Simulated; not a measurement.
# Cu2Pd4S8, PBEsol +U: a self-consistent calculation at fixed positions

Program: an electronic-structure code (development build), plane waves with its own PAW datasets. The cell is a known structure type with other elements put in, at an estimated volume. It was generated, and needn't be a real material.

## Input

Lengths are in Å, energies in eV and positions fractional. Keys for the starting density, mixing and convergence are left out.

```yaml
crystal:
  lattice:
    - [0.0, 4.97401753, 4.97401753]
    - [4.97401753, 0.0, 4.97401753]
    - [4.97401753, 4.97401753, 0.0]
  atoms:
    - { symbol: Cu, position: [0.0, 0.0, 0.0], spin: 1.0 }
    - { symbol: Cu, position: [0.25, 0.25, 0.25], spin: 1.0 }
    - { symbol: Pd, position: [0.625, 0.625, 0.625], spin: 1.0 }
    - { symbol: Pd, position: [0.125, 0.625, 0.625], spin: 1.0 }
    - { symbol: Pd, position: [0.625, 0.625, 0.125], spin: 1.0 }
    - { symbol: Pd, position: [0.625, 0.125, 0.625], spin: 1.0 }
    - { symbol: S, position: [0.384, 0.384, 0.384] }
    - { symbol: S, position: [0.402, 0.866, 0.866] }
    - { symbol: S, position: [0.384, 0.384, 0.848] }
    - { symbol: S, position: [0.866, 0.402, 0.866] }
    - { symbol: S, position: [0.848, 0.384, 0.384] }
    - { symbol: S, position: [0.866, 0.866, 0.866] }
    - { symbol: S, position: [0.384, 0.848, 0.384] }
    - { symbol: S, position: [0.866, 0.866, 0.402] }
kpoints:
  mp_grid: { grid: [3, 3, 3], shift: [0.0, 0.0, 0.0] }
magnetization:
  spin_polarized: true
scf:
  occupations: { method: fermi_dirac }
  lower_state_search: "off"
hamiltonian:
  pseudopotentials: { kind: paw }
  xc: pbesol
  hubbard:
    projectors: all-electron-ortho-atomic
    sites: [{ species: Cu, l: d, u_eff: 4.99 }]
basis:
  ecutwfc: 420
```

## Result

- Free energy: -47886.4101 eV per cell, -3420.4579 eV per atom (its zero depends on the PAW datasets)
- Energy extrapolated to zero smearing: -47886.2737 eV per cell
- Valence electrons: 158
- k-points at the start of the run: 4
- Spin: collinear, with every site's spin moment under 0.01 μB

Electrons near each atom are the smooth valence density's integral over a sphere (radii in Å: Cu 1.40, Pd 1.40, S 1.32). The spheres may overlap, only waves up to 11 Å⁻¹ are summed, and the values aren't ionic charges.

| Atom | Electrons |
|---|---|
| Cu 1 | 18.76 |
| Cu 2 | 18.76 |
| Pd 3 | 17.58 |
| Pd 4 | 17.58 |
| Pd 5 | 17.58 |
| Pd 6 | 17.58 |
| S 7 | 5.38 |
| S 8 | 5.38 |
| S 9 | 5.38 |
| S 10 | 5.38 |
| S 11 | 5.38 |
| S 12 | 5.38 |
| S 13 | 5.38 |
| S 14 | 5.38 |

Long-wave Fourier components of the smooth valence density, as its integral over the cell times exp(-iG·r), in electrons:

| h k l | d, Å | Re | Im |
|---|---|---|---|
| 0 0 1 | 5.744 | -7.02 | 7.02 |
| 0 1 0 | 5.744 | -7.02 | 7.02 |
| 1 0 0 | 5.744 | -7.02 | 7.02 |
| 1 1 1 | 5.744 | -7.02 | -7.02 |
| 0 1 -1 | 3.517 | 31.4 | 0.00 |
| 1 0 -1 | 3.517 | 31.4 | 0.00 |
| 1 1 2 | 3.517 | 31.4 | 0.00 |
| 1 2 1 | 3.517 | 31.4 | 0.00 |
| 1 -1 0 | 3.517 | 31.4 | 0.00 |
| 2 1 1 | 3.517 | 31.4 | 0.00 |
| 0 1 2 | 2.999 | 30.5 | 30.5 |
| 0 2 1 | 2.999 | 30.5 | 30.5 |
| 1 0 2 | 2.999 | 30.5 | 30.5 |
| 1 1 -1 | 2.999 | 30.5 | -30.5 |

This state isn't known to be the ground state.
